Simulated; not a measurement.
# Pt4O8, a composed functional: a self-consistent calculation at fixed positions

Program: an electronic-structure code (development build), plane waves with its own PAW datasets. The cell is strained, with displaced atoms. It was generated, and needn't be a real material.

## Input

Lengths are in Å, energies in eV and positions fractional. Keys for the starting density, mixing and convergence are left out.

```yaml
crystal:
  lattice:
    - [4.439366, 0.12352, 0.015275]
    - [0.125024, 4.412435, -0.20065]
    - [0.021367, -0.277289, 6.260509]
  atoms:
    - { symbol: Pt, position: [0.987689, 0.989009, 0.989334] }
    - { symbol: Pt, position: [0.974292, 0.011976, 0.495097] }
    - { symbol: Pt, position: [0.510833, 0.523831, 0.256456] }
    - { symbol: Pt, position: [0.484527, 0.494159, 0.725206] }
    - { symbol: O, position: [0.267789, 0.357871, 0.987261] }
    - { symbol: O, position: [0.249607, 0.376256, 0.497443] }
    - { symbol: O, position: [0.709007, 0.631488, 0.006755] }
    - { symbol: O, position: [0.71686, 0.665678, 0.475982] }
    - { symbol: O, position: [0.766114, 0.154383, 0.257378] }
    - { symbol: O, position: [0.746467, 0.114163, 0.77344] }
    - { symbol: O, position: [0.267713, 0.872541, 0.242336] }
    - { symbol: O, position: [0.238322, 0.875321, 0.730469] }
kpoints:
  mp_grid: { grid: [4, 4, 3], shift: [0.0, 0.5, 0.5] }
magnetization:
  spin_polarized: false
scf:
  occupations: { method: fermi_dirac }
  lower_state_search: "off"
hamiltonian:
  pseudopotentials: { kind: paw }
  xc: { exchange: pbe, correlation: pbe }
basis:
  ecutwfc: 420
```

## Result

- Free energy: -54613.6624 eV per cell, -4551.1385 eV per atom (its zero depends on the PAW datasets)
- Energy extrapolated to zero smearing: -54613.6354 eV per cell
- Valence electrons: 120
- k-points at the start of the run: 24
- Spin: not polarised

Electrons near each atom are the smooth valence density's integral over a sphere (radii in Å: Pt 1.40, O 0.95). The spheres may overlap, only waves up to 11 Å⁻¹ are summed, and the values aren't ionic charges.

| Atom | Electrons |
|---|---|
| Pt 1 | 17.58 |
| Pt 2 | 17.62 |
| Pt 3 | 18.31 |
| Pt 4 | 17.65 |
| O 5 | 5.63 |
| O 6 | 5.80 |
| O 7 | 5.73 |
| O 8 | 5.93 |
| O 9 | 5.85 |
| O 10 | 5.82 |
| O 11 | 5.77 |
| O 12 | 5.77 |

Long-wave Fourier components of the smooth valence density, as the integral over the cell of the density times exp(-iG·r), in electrons:

| h k l | d, Å | Re | Im |
|---|---|---|---|
| 0 0 1 | 6.241 | -2.85 | -0.42 |
| 1 0 0 | 4.434 | -2.85 | 2.63 |
| 0 1 0 | 4.394 | 1.16 | 1.73 |
| 0 1 -1 | 3.755 | -0.36 | -1.35 |
| 1 0 1 | 3.633 | 4.84 | 1.03 |
| 1 0 -1 | 3.596 | -1.65 | -1.03 |
| 0 1 1 | 3.450 | 4.37 | 1.88 |
| 1 1 0 | 3.213 | 45.4 | 0.46 |
| 0 0 2 | 3.121 | 0.63 | 1.69 |
| 1 -1 0 | 3.036 | 44.6 | 6.22 |
| 1 1 -1 | 2.927 | 4.86 | 0.04 |
| 1 -1 1 | 2.808 | -1.37 | -2.37 |
| 1 1 1 | 2.792 | -7.24 | 0.50 |
| 0 1 -2 | 2.660 | 14.7 | -3.80 |

This state isn't known to be the ground state.
